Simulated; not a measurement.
# SnLiPd2, r2SCAN: a self-consistent calculation at fixed positions

Program: an electronic-structure code (development build), plane waves with its own PAW datasets. The cell is strained, with displaced atoms. It was generated, and needn't be a real material.

## Input

Lengths are in Å, energies in eV and positions fractional. Keys for the starting density, mixing and convergence are left out.

```yaml
crystal:
  lattice:
    - [-0.000681, 3.22007, 3.212851]
    - [3.224439, -0.001755, 3.213925]
    - [3.226419, 3.223123, -0.003735]
  atoms:
    - { symbol: Sn, position: [0.003006, 0.989645, 0.974074] }
    - { symbol: Li, position: [0.494276, 0.472201, 0.524052] }
    - { symbol: Pd, position: [0.231745, 0.277516, 0.242817] }
    - { symbol: Pd, position: [0.763275, 0.735618, 0.759432] }
kpoints:
  mp_grid: { grid: [5, 5, 5], shift: [0.5, 0.0, 0.0] }
magnetization:
  spin_polarized: false
scf:
  occupations: { method: gaussian, width: 0.0126 }
  lower_state_search: "off"
hamiltonian:
  pseudopotentials: { kind: paw }
  xc: r2scan
basis:
  ecutwfc: 500
```

## Result

- Free energy: -20217.6164 eV per cell, -5054.4041 eV per atom (its zero depends on the PAW datasets)
- Energy extrapolated to zero smearing: -20217.6164 eV per cell
- Valence electrons: 53
- k-points at the start of the run: 63
- Spin: not polarised

Electrons near each atom are the smooth valence density's integral over a sphere (radii in Å: Sn 1.40, Li 1.40, Pd 1.40). The spheres may overlap, only waves up to 11 Å⁻¹ are summed, and the values aren't ionic charges.

| Atom | Electrons |
|---|---|
| Sn 1 | 12.33 |
| Li 2 | 2.83 |
| Pd 3 | 17.31 |
| Pd 4 | 17.30 |

Long-wave Fourier components of the smooth valence density, as the integral over the cell of the density times exp(-iG·r), in electrons:

| h k l | d, Å | Re | Im |
|---|---|---|---|
| 0 0 1 | 3.723 | 8.79 | 1.86 |
| 0 1 0 | 3.720 | 3.92 | 0.40 |
| 1 0 0 | 3.718 | 10.1 | -0.21 |
| 1 1 1 | 3.717 | 6.73 | 1.87 |
| 0 1 1 | 3.226 | -14.2 | 3.22 |
| 1 0 1 | 3.223 | -13.9 | 0.81 |
| 1 1 0 | 3.215 | -14.1 | 1.46 |
| 1 1 2 | 2.280 | 25.0 | 1.38 |
| 1 -1 0 | 2.279 | 24.9 | 0.25 |
| 1 0 -1 | 2.278 | 25.3 | -0.41 |
| 0 1 -1 | 2.278 | 25.0 | -0.69 |
| 1 2 1 | 2.276 | 25.0 | 0.72 |
| 2 1 1 | 2.274 | 25.1 | 1.00 |
| 0 1 2 | 1.945 | 3.59 | 2.09 |

This state isn't known to be the ground state.
